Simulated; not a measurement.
# Ba2YO6Re, PBE: a self-consistent calculation at fixed positions

Program: an electronic-structure code (development build), plane waves with its own PAW datasets. The cell is strained, with displaced atoms. It was generated, and needn't be a real material.

## Input

Lengths are in Å, energies in eV and positions fractional. Keys for the starting density, mixing and convergence are left out.

```yaml
crystal:
  lattice:
    - [0.014813, 4.029637, 4.158231]
    - [4.249204, -0.110877, 4.283921]
    - [4.123117, 4.02924, 0.01521]
  atoms:
    - { symbol: Ba, position: [0.252922, 0.234067, 0.237683] }
    - { symbol: Ba, position: [0.751074, 0.760314, 0.745331] }
    - { symbol: "Y", position: [0.495096, 0.509406, 0.506487] }
    - { symbol: O, position: [0.675599, 0.257303, 0.274993] }
    - { symbol: O, position: [0.207015, 0.763657, 0.272422] }
    - { symbol: O, position: [0.245851, 0.760284, 0.722508] }
    - { symbol: O, position: [0.762778, 0.248494, 0.737388] }
    - { symbol: O, position: [0.23512, 0.230758, 0.74287] }
    - { symbol: O, position: [0.738671, 0.798651, 0.236307] }
    - { symbol: Re, position: [0.012879, 0.02622, 0.977173] }
kpoints:
  mp_grid: { grid: [4, 4, 4], shift: [0.0, 0.5, 0.5] }
magnetization:
  spin_polarized: false
scf:
  occupations: { method: fermi_dirac }
  lower_state_search: "off"
hamiltonian:
  pseudopotentials: { kind: paw }
  xc: pbe
basis:
  ecutwfc: 420
```

## Result

- Free energy: -30029.2718 eV per cell, -3002.9272 eV per atom (its zero depends on the PAW datasets)
- Energy extrapolated to zero smearing: -30029.1705 eV per cell
- Valence electrons: 82
- k-points at the start of the run: 32
- Spin: not polarised

Electrons near each atom are the smooth valence density's integral over a sphere (radii in Å: Ba 1.40, Y 1.40, O 0.95, Re 1.40). The spheres may overlap, only waves up to 11 Å⁻¹ are summed, and the values aren't ionic charges.

| Atom | Electrons |
|---|---|
| Ba 1 | 7.41 |
| Ba 2 | 7.39 |
| Y 3 | 9.73 |
| O 4 | 5.67 |
| O 5 | 5.70 |
| O 6 | 5.72 |
| O 7 | 5.75 |
| O 8 | 5.80 |
| O 9 | 5.66 |
| Re 10 | 14.06 |

Long-wave Fourier components of the smooth valence density, as its integral over the cell times exp(-iG·r), in electrons:

| h k l | d, Å | Re | Im |
|---|---|---|---|
| 0 1 0 | 4.940 | 7.38 | -1.54 |
| 1 1 1 | 4.766 | 5.26 | -0.33 |
| 1 0 0 | 4.748 | 3.01 | -1.43 |
| 0 0 1 | 4.746 | 0.86 | 1.82 |
| 1 1 0 | 4.211 | 16.9 | -0.16 |
| 0 1 1 | 4.176 | 17.0 | -2.24 |
| 1 0 1 | 4.083 | 16.7 | 3.64 |
| 1 2 1 | 3.015 | 11.7 | -3.41 |
| 0 1 -1 | 2.970 | 10.9 | -1.87 |
| 1 -1 0 | 2.958 | 11.4 | -1.31 |
| 1 0 -1 | 2.917 | 10.9 | -2.87 |
| 2 1 1 | 2.894 | 9.60 | 0.10 |
| 1 1 2 | 2.882 | 10.2 | -0.27 |
| 1 2 0 | 2.579 | -1.18 | -1.86 |

This state isn't known to be the ground state.
